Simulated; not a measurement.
# CoScF6, PBE +U: a self-consistent calculation at fixed positions

Program: an electronic-structure code (development build), plane waves with its own PAW datasets. The cell is a known structure type with other elements put in, then strained and with its atoms displaced. It was generated, and needn't be a real material.

## Input

Lengths are in Å, energies in eV and positions fractional. Keys for the starting density, mixing and convergence are left out.

```yaml
crystal:
  lattice:
    - [5.459392, -0.002225, 0.001636]
    - [-2.731623, 4.728172, -0.009009]
    - [-2.728944, 1.568735, 4.659844]
  atoms:
    - { symbol: Co, position: [0.94959, 8.4e-05, 0.012828] }
    - { symbol: Sc, position: [0.492288, 0.523208, 0.479378] }
    - { symbol: F, position: [0.21394, 0.298685, 0.233948] }
    - { symbol: F, position: [0.735534, 0.665613, 0.223144] }
    - { symbol: F, position: [0.349791, 0.855549, 0.211034] }
    - { symbol: F, position: [0.851584, 0.724252, 0.776641] }
    - { symbol: F, position: [0.252287, 0.311656, 0.785339] }
    - { symbol: F, position: [0.579384, 0.134477, 0.713694] }
kpoints:
  mp_grid: { grid: [4, 4, 4], shift: [0.5, 0.5, 0.0] }
magnetization:
  spin_polarized: true
scf:
  occupations: { method: methfessel_paxton, width: 0.0364 }
hamiltonian:
  pseudopotentials: { kind: paw }
  xc: pbe
  hubbard:
    projectors: all-electron-ortho-atomic
    sites: [{ species: Co, l: d, u_eff: 3.5 }]
total_charge: 1
basis:
  ecutwfc: 420
```

## Result

- Free energy: -12115.7303 eV per cell, -1514.4663 eV per atom (its zero depends on the PAW datasets)
- Energy extrapolated to zero smearing: -12115.7303 eV per cell
- Valence electrons: 69
- k-points at the start of the run: 32
- Spin: collinear
- Total spin moment of the cell: about 5.0 μB

Electrons near each atom are the smooth valence density's integral over a sphere (radii in Å: Co 1.39, Sc 1.40, F 0.96). The spheres may overlap, only waves up to 11 Å⁻¹ are summed, and the values aren't ionic charges. The spin moments are the program's own, from other spheres that don't overlap.

| Atom | Electrons | Spin moment, μB |
|---|---|---|
| Co 1 | 16.12 | 3.01 |
| Sc 2 | 10.14 | 0.00 |
| F 3 | 6.70 | 0.16 |
| F 4 | 6.70 | 0.21 |
| F 5 | 6.60 | 0.25 |
| F 6 | 6.58 | 0.29 |
| F 7 | 6.55 | 0.37 |
| F 8 | 6.59 | 0.28 |

Eigenvalues of the Hubbard occupation matrices (spin up; spin down):

- Co 1 3d: 0.99 0.99 1.00 1.00 1.00; 0.12 0.14 0.18 0.31 0.98

Long-wave Fourier components of the smooth valence density, as its integral over the cell times exp(-iG·r), in electrons:

| h k l | d, Å | Re | Im |
|---|---|---|---|
| 0 0 1 | 4.663 | 10.4 | -2.32 |
| 0 1 0 | 4.483 | 5.77 | 1.22 |
| 1 -1 -1 | 4.477 | 3.69 | 5.62 |
| 1 0 0 | 4.476 | 0.67 | 0.77 |
| 1 -1 0 | 3.922 | 28.8 | 1.68 |
| 1 0 -1 | 3.918 | 27.2 | 1.73 |
| 0 1 1 | 3.910 | 27.3 | 3.04 |
| 0 1 -1 | 2.816 | 9.32 | -0.42 |
| 1 0 1 | 2.810 | 12.4 | 2.95 |
| 1 -1 -2 | 2.809 | 9.30 | 2.69 |
| 1 -2 -1 | 2.730 | 5.09 | 6.17 |
| 2 -1 -1 | 2.730 | 6.04 | 5.32 |
| 1 1 0 | 2.728 | -1.54 | 4.91 |
| 1 -1 1 | 2.410 | 11.6 | 0.41 |

This state isn't known to be the ground state.
